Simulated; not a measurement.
# Ge2N2, PBEsol: a self-consistent calculation at fixed positions

Program: an electronic-structure code (development build), plane waves with its own PAW datasets. The cell is a known structure type with other elements put in, at an estimated volume. It was generated, and needn't be a real material.

## Input

Lengths are in Å, energies in eV and positions fractional. Keys for the starting density, mixing and convergence are left out.

```yaml
crystal:
  lattice:
    - [1.589476, 2.753052, 0.0]
    - [-1.589476, 2.753052, 0.0]
    - [0.0, 0.0, 5.164297]
  atoms:
    - { symbol: Ge, position: [0.3333, 0.3334, 0.0] }
    - { symbol: Ge, position: [0.6666, 0.6667, 0.5] }
    - { symbol: "N", position: [0.3333, 0.3334, 0.375] }
    - { symbol: "N", position: [0.6666, 0.6667, 0.875] }
kpoints:
  mp_grid: { grid: [6, 6, 4], shift: [0.0, 0.0, 0.5] }
magnetization:
  spin_polarized: false
scf:
  occupations: { method: fermi_dirac }
  lower_state_search: "off"
hamiltonian:
  pseudopotentials: { kind: paw }
  xc: pbesol
basis:
  ecutwfc: 420
```

## Result

- Free energy: -9261.4505 eV per cell, -2315.3626 eV per atom (its zero depends on the PAW datasets)
- Energy extrapolated to zero smearing: -9261.4130 eV per cell
- Valence electrons: 38
- k-points at the start of the run: 26
- Spin: not polarised

Electrons near each atom are the smooth valence density's integral over a sphere (radii in Å: Ge 1.40, N 1.02). The spheres may overlap, only waves up to 11 Å⁻¹ are summed, and the values aren't ionic charges.

| Atom | Electrons |
|---|---|
| Ge 1 | 13.88 |
| Ge 2 | 13.88 |
| N 3 | 5.00 |
| N 4 | 5.00 |

Long-wave Fourier components of the smooth valence density, as its integral over the cell times exp(-iG·r), in electrons:

| h k l | d, Å | Re | Im |
|---|---|---|---|
| 0 1 0 | 2.753 | -12.3 | 0.00 |
| 1 0 0 | 2.753 | -12.3 | 0.00 |
| 1 1 0 | 2.753 | -12.3 | 0.00 |
| 0 0 2 | 2.582 | 17.6 | 5.95 |
| 0 1 1 | 2.429 | -3.40 | -11.2 |
| 0 1 -1 | 2.429 | 3.39 | -11.2 |
| 1 0 1 | 2.429 | -3.39 | -11.2 |
| 1 0 -1 | 2.429 | 3.40 | -11.2 |
| 1 1 1 | 2.429 | 3.39 | 11.2 |
| 1 1 -1 | 2.429 | -3.39 | 11.2 |
| 0 1 2 | 1.883 | -7.00 | -1.85 |
| 0 1 -2 | 1.883 | -7.00 | 1.86 |
| 1 0 2 | 1.883 | -7.00 | -1.86 |
| 1 0 -2 | 1.883 | -7.00 | 1.85 |

This state isn't known to be the ground state.
